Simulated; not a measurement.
# N8Si4C2, a composed functional: a self-consistent calculation at fixed positions

Program: an electronic-structure code (development build), plane waves with its own PAW datasets. The cell matches entry 1526366 of the Crystallography Open Database, at 1.044 times its volume per atom.

## Input

Lengths are in Å, energies in eV and positions fractional. Keys for the starting density, mixing and convergence are left out.

```yaml
crystal:
  lattice:
    - [-5.51816602, 0.0, 0.0]
    - [0.0, -6.88756384, 2.43955685]
    - [0.0, 6.88756384, 2.43955685]
  atoms:
    - { symbol: "N", position: [0.971, 0.924, 0.076] }
    - { symbol: "N", position: [0.029, 0.076, 0.924] }
    - { symbol: "N", position: [0.529, 0.424, 0.576] }
    - { symbol: "N", position: [0.471, 0.576, 0.424] }
    - { symbol: Si, position: [0.899, 0.742, 0.136] }
    - { symbol: Si, position: [0.101, 0.136, 0.742] }
    - { symbol: Si, position: [0.601, 0.242, 0.636] }
    - { symbol: Si, position: [0.399, 0.636, 0.242] }
    - { symbol: C, position: [0.0, 0.0, 0.0] }
    - { symbol: C, position: [0.5, 0.5, 0.5] }
    - { symbol: "N", position: [0.093, 0.807, 0.327] }
    - { symbol: "N", position: [0.907, 0.327, 0.807] }
    - { symbol: "N", position: [0.407, 0.307, 0.827] }
    - { symbol: "N", position: [0.593, 0.827, 0.307] }
kpoints:
  mp_grid: { grid: [3, 4, 4], shift: [0.5, 0.5, 0.5] }
magnetization:
  spin_polarized: false
scf:
  occupations: { method: fermi_dirac }
  lower_state_search: "off"
hamiltonian:
  pseudopotentials: { kind: paw }
  xc: { exchange: r2scan, correlation: pbe }
basis:
  ecutwfc: 500
```

## Result

- Free energy: -6138.2065 eV per cell, -438.4433 eV per atom (its zero depends on the PAW datasets)
- Energy extrapolated to zero smearing: -6138.2065 eV per cell
- Valence electrons: 64
- k-points at the start of the run: 12
- Spin: not polarised

Electrons near each atom are the smooth valence density's integral over a sphere (radii in Å: N 1.02, Si 1.40, C 1.06). The spheres may overlap, only waves up to 11 Å⁻¹ are summed, and the values aren't ionic charges.

| Atom | Electrons |
|---|---|
| N 1 | 5.92 |
| N 2 | 5.92 |
| N 3 | 5.92 |
| N 4 | 5.92 |
| Si 5 | 5.59 |
| Si 6 | 5.59 |
| Si 7 | 5.59 |
| Si 8 | 5.59 |
| C 9 | 6.59 |
| C 10 | 6.59 |
| N 11 | 5.38 |
| N 12 | 5.38 |
| N 13 | 5.38 |
| N 14 | 5.38 |

Long-wave Fourier components of the smooth valence density, as its integral over the cell times exp(-iG·r), in electrons:

| h k l | d, Å | Re | Im |
|---|---|---|---|
| 0 1 -1 | 6.888 | -10.4 | 0.00 |
| 1 1 -1 | 4.306 | -6.25 | 0.00 |
| 1 -1 1 | 4.306 | 6.25 | 0.00 |
| 1 0 1 | 3.533 | 19.2 | 0.84 |
| 1 0 -1 | 3.533 | 19.2 | -0.84 |
| 1 1 0 | 3.533 | 19.2 | 0.84 |
| 1 -1 0 | 3.533 | 19.2 | -0.84 |
| 0 2 -2 | 3.444 | 16.2 | 0.00 |
| 1 2 -2 | 2.921 | 1.14 | 0.00 |
| 1 -2 2 | 2.921 | -1.14 | 0.00 |
| 1 1 -2 | 2.860 | 6.06 | 1.59 |
| 1 2 -1 | 2.860 | 6.06 | -1.59 |
| 1 -2 1 | 2.860 | 6.06 | 1.59 |
| 1 -1 2 | 2.860 | 6.06 | -1.59 |

This state isn't known to be the ground state.
